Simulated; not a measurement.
# I2H2O2, PBEsol: a self-consistent calculation at fixed positions

Program: an electronic-structure code (development build), plane waves with its own PAW datasets. The cell is a known structure type with other elements put in, at an estimated volume, with no exact symmetry. It was generated, and needn't be a real material.

## Input

Lengths are in Å, energies in eV and positions fractional. Keys for the starting density, mixing and convergence are left out.

```yaml
crystal:
  lattice:
    - [3.68391579, 0.00912409, 0.03113844]
    - [0.00912409, 3.66585749, -0.03948485]
    - [0.07145349, -0.09060559, 8.4387108]
  atoms:
    - { symbol: I, position: [0.212097, 0.206374, 0.63554] }
    - { symbol: I, position: [0.757192, 0.725123, 0.33373] }
    - { symbol: H, position: [0.259718, 0.287132, 0.237278] }
    - { symbol: H, position: [0.796109, 0.735236, 0.782907] }
    - { symbol: O, position: [0.792333, 0.267787, 0.973087] }
    - { symbol: O, position: [0.283295, 0.733027, 0.007696] }
kpoints:
  mp_grid: { grid: [5, 5, 2], shift: [0.0, 0.5, 0.5] }
magnetization:
  spin_polarized: false
scf:
  occupations: { method: fermi_dirac }
  lower_state_search: "off"
hamiltonian:
  pseudopotentials: { kind: paw }
  xc: pbesol
basis:
  ecutwfc: 420
```

## Result

- Free energy: -16002.5964 eV per cell, -2667.0994 eV per atom (its zero depends on the PAW datasets)
- Energy extrapolated to zero smearing: -16002.4594 eV per cell
- Valence electrons: 48
- k-points at the start of the run: 25
- Spin: not polarised

Electrons near each atom are the smooth valence density's integral over a sphere (radii in Å: I 1.40, H 0.66, O 0.95). The spheres may overlap, only waves up to 11 Å⁻¹ are summed, and the values aren't ionic charges.

| Atom | Electrons |
|---|---|
| I 1 | 14.85 |
| I 2 | 14.83 |
| H 3 | 0.37 |
| H 4 | 0.33 |
| O 5 | 5.07 |
| O 6 | 5.07 |

Long-wave Fourier components of the smooth valence density, as its integral over the cell times exp(-iG·r), in electrons:

| h k l | d, Å | Re | Im |
|---|---|---|---|
| 0 0 1 | 8.436 | -6.39 | -1.08 |
| 0 0 2 | 4.218 | 0.71 | -0.20 |
| 1 0 0 | 3.683 | 3.70 | 0.19 |
| 0 1 0 | 3.665 | 0.09 | 0.26 |
| 1 0 1 | 3.397 | 13.9 | 3.44 |
| 0 1 -1 | 3.389 | -19.4 | -2.12 |
| 1 0 -1 | 3.355 | -17.2 | -0.51 |
| 0 1 1 | 3.335 | 15.0 | 5.36 |
| 0 0 3 | 2.812 | 24.5 | 6.64 |
| 1 0 2 | 2.798 | -19.6 | -5.02 |
| 0 1 -2 | 2.797 | 15.2 | 0.78 |
| 1 0 -2 | 2.751 | 18.4 | -2.22 |
| 0 1 2 | 2.738 | -15.6 | -6.95 |
| 1 1 0 | 2.605 | -9.81 | -6.85 |

This state isn't known to be the ground state.
